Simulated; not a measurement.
# Cd3Nb, HSE06: a self-consistent calculation at fixed positions

Program: an electronic-structure code (development build), plane waves with its own PAW datasets. The cell is a known structure type with other elements put in, then strained and with its atoms displaced. It was generated, and needn't be a real material.

## Input

Lengths are in Å, energies in eV and positions fractional. Keys for the starting density, mixing and convergence are left out.

```yaml
crystal:
  lattice:
    - [4.407992, 0.032454, -0.003177]
    - [0.032454, 4.3751, -0.052865]
    - [-0.003099, -0.051571, 4.292411]
  atoms:
    - { symbol: Cd, position: [0.95186, 0.509555, 0.518687] }
    - { symbol: Cd, position: [0.49405, 0.099145, 0.538412] }
    - { symbol: Cd, position: [0.531343, 0.492566, 0.917361] }
    - { symbol: Nb, position: [0.931517, 0.008438, 0.087713] }
kpoints:
  mp_grid: { grid: [3, 3, 3], shift: [0, 0, 0] }
magnetization:
  spin_polarized: false
scf:
  occupations: { method: fermi_dirac }
hamiltonian:
  pseudopotentials: { kind: paw }
  xc: hse06
basis:
  ecutwfc: 420
```

## Result

The hybrid ran on the mesh above. Its free energy and density were then corrected to a 4×4×4 mesh, by adding the change that a PBE run showed between the two meshes.

- Free energy: -29325.6623 eV per cell, -7331.4156 eV per atom (its zero depends on the PAW datasets)
- Valence electrons: 73
- k-points at the start of the run: 14
- Spin: not polarised

Electrons near each atom are the smooth valence density's integral over a sphere (radii in Å: Cd 1.40, Nb 1.40). The spheres may overlap, only waves up to 11 Å⁻¹ are summed, and the values aren't ionic charges.

| Atom | Electrons |
|---|---|
| Cd 1 | 18.97 |
| Cd 2 | 19.05 |
| Cd 3 | 19.06 |
| Nb 4 | 11.07 |

Long-wave Fourier components of the smooth valence density, as its integral over the cell times exp(-iG·r), in electrons:

| h k l | d, Å | Re | Im |
|---|---|---|---|
| 1 0 0 | 4.408 | -8.30 | 11.4 |
| 0 1 0 | 4.374 | -10.0 | -9.81 |
| 0 0 1 | 4.292 | -9.96 | 8.99 |
| 1 1 0 | 3.128 | -4.84 | 4.86 |
| 0 1 -1 | 3.101 | -5.25 | 15.5 |
| 1 -1 0 | 3.082 | -4.33 | -13.4 |
| 1 0 -1 | 3.077 | -5.93 | 12.9 |
| 1 0 1 | 3.073 | -6.29 | -10.4 |
| 0 1 1 | 3.027 | -1.38 | -3.18 |
| 1 1 -1 | 2.550 | 34.8 | -2.85 |
| 1 -1 1 | 2.523 | 38.8 | 10.5 |
| 1 1 1 | 2.506 | 35.6 | -3.82 |
| 1 -1 -1 | 2.484 | 28.4 | 10.9 |
| 2 0 0 | 2.204 | 31.1 | 6.02 |

This state isn't known to be the ground state.
